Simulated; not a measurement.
# ZnO2, PBE0: a self-consistent calculation at fixed positions

Program: an electronic-structure code (development build), plane waves with its own PAW datasets. The system is an isolated atom, molecule or cluster in a periodic box.

## Input

Lengths are in Å, energies in eV and positions fractional. Keys for the starting density, mixing and convergence are left out.

```yaml
crystal:
  lattice:
    - [11.710473, 0.0, 0.0]
    - [0.0, 12.039947, 0.0]
    - [0.0, 0.0, 13.104094]
  atoms:
    - { symbol: Zn, position: [0.498713384, 0.499772232, 0.501352453] }
    - { symbol: O, position: [0.443044034, 0.569079921, 0.395926276] }
    - { symbol: O, position: [0.556955966, 0.430920079, 0.604073724] }
kpoints:
  mp_grid: { grid: [1, 1, 1], shift: [0, 0, 0] }
magnetization:
  spin_polarized: false
scf:
  occupations: { method: fermi_dirac }
hamiltonian:
  pseudopotentials: { kind: paw }
  xc: pbe0
basis:
  ecutwfc: 420
```

## Result

- Free energy: -4444.5169 eV per cell, -1481.5056 eV per atom (its zero depends on the PAW datasets)
- Valence electrons: 24
- k-points at the start of the run: 1
- Spin: not polarised

Electrons near each atom are the smooth valence density's integral over a sphere (radii in Å: Zn 1.40, O 0.95). The spheres may overlap, only waves up to 11 Å⁻¹ are summed, and the values aren't ionic charges.

| Atom | Electrons |
|---|---|
| Zn 1 | 12.21 |
| O 2 | 5.39 |
| O 3 | 5.41 |

Long-wave Fourier components of the smooth valence density, as its integral over the cell times exp(-iG·r), in electrons:

| h k l | d, Å | Re | Im |
|---|---|---|---|
| 0 0 1 | 13.104 | -20.9 | 0.10 |
| 0 1 0 | 12.040 | -22.3 | -0.02 |
| 1 0 0 | 11.710 | -22.6 | -0.09 |
| 0 1 1 | 8.866 | 22.7 | -0.08 |
| 0 1 -1 | 8.866 | 16.4 | 0.11 |
| 1 0 1 | 8.732 | 17.2 | -0.01 |
| 1 0 -1 | 8.732 | 22.4 | 0.18 |
| 1 1 0 | 8.395 | 22.8 | 0.10 |
| 1 -1 0 | 8.395 | 19.3 | 0.07 |
| 1 1 1 | 7.069 | -20.5 | -0.01 |
| 1 1 -1 | 7.069 | -19.4 | -0.19 |
| 1 -1 1 | 7.069 | -12.0 | 0.02 |
| 1 -1 -1 | 7.069 | -22.4 | -0.16 |
| 0 0 2 | 6.552 | 13.5 | -0.18 |

This state isn't known to be the ground state.
